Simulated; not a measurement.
# Pb2Rh2, PBE: a self-consistent calculation at fixed positions

Program: an electronic-structure code (development build), plane waves with its own PAW datasets. The cell is a known structure type with other elements put in, at an estimated volume. It was generated, and needn't be a real material.

## Input

Lengths are in Å, energies in eV and positions fractional. Keys for the starting density, mixing and convergence are left out.

```yaml
crystal:
  lattice:
    - [2.97655411, 2.97544016, 0.0]
    - [2.97655411, -2.97544016, 0.0]
    - [0.0, 0.0, -5.29777065]
  atoms:
    - { symbol: Pb, position: [0.25, 0.75, 0.236] }
    - { symbol: Pb, position: [0.75, 0.25, 0.764] }
    - { symbol: Rh, position: [0.25, 0.25, 0.0], spin: 1, spin_axis: [1.0, 0.0, 0.0] }
    - { symbol: Rh, position: [0.75, 0.75, 0.0], spin: 1, spin_axis: [1.0, 0.0, 0.0] }
kpoints:
  mp_grid: { grid: [4, 4, 4], shift: [0.5, 0.5, 0.0] }
magnetization:
  noncollinear: true
  spin_orbit: false
  spin_spiral: { q: [-0.421, 0.381, -0.379] }
scf:
  occupations: { method: fermi_dirac, width: 0.1016 }
hamiltonian:
  pseudopotentials: { kind: paw }
  xc: pbe
basis:
  ecutwfc: 420
```

## Result

- Free energy: -36615.1211 eV per cell, -9153.7803 eV per atom (its zero depends on the PAW datasets)
- Energy extrapolated to zero smearing: -36615.0914 eV per cell
- Valence electrons: 62
- k-points at the start of the run: 32
- Spin: spinor wavefunctions, with every site's spin moment under 0.01 μB

Electrons near each atom are the smooth valence density's integral over a sphere (radii in Å: Pb 1.40, Rh 1.40). The spheres may overlap, only waves up to 11 Å⁻¹ are summed, and the values aren't ionic charges.

| Atom | Electrons |
|---|---|
| Pb 1 | 12.51 |
| Pb 2 | 12.51 |
| Rh 3 | 16.72 |
| Rh 4 | 16.72 |

Long-wave Fourier components of the smooth valence density, as its integral over the cell times exp(-iG·r), in electrons:

| h k l | d, Å | Re | Im |
|---|---|---|---|
| 0 0 1 | 5.298 | 31.1 | 0.00 |
| 0 1 1 | 3.295 | 16.3 | 0.00 |
| 0 1 -1 | 3.295 | -16.3 | 0.00 |
| 1 0 1 | 3.295 | -16.3 | 0.00 |
| 1 0 -1 | 3.295 | 16.3 | 0.00 |
| 1 1 0 | 2.977 | -6.60 | 0.00 |
| 1 -1 0 | 2.975 | 6.58 | 0.00 |
| 0 0 2 | 2.649 | 6.20 | 0.00 |
| 1 1 1 | 2.595 | -17.6 | 0.00 |
| 1 1 -1 | 2.595 | -17.6 | 0.00 |
| 1 -1 1 | 2.594 | 17.6 | 0.00 |
| 1 -1 -1 | 2.594 | 17.6 | 0.00 |
| 0 1 2 | 2.242 | 1.86 | 0.00 |
| 0 1 -2 | 2.242 | -1.86 | 0.00 |

This state isn't known to be the ground state.
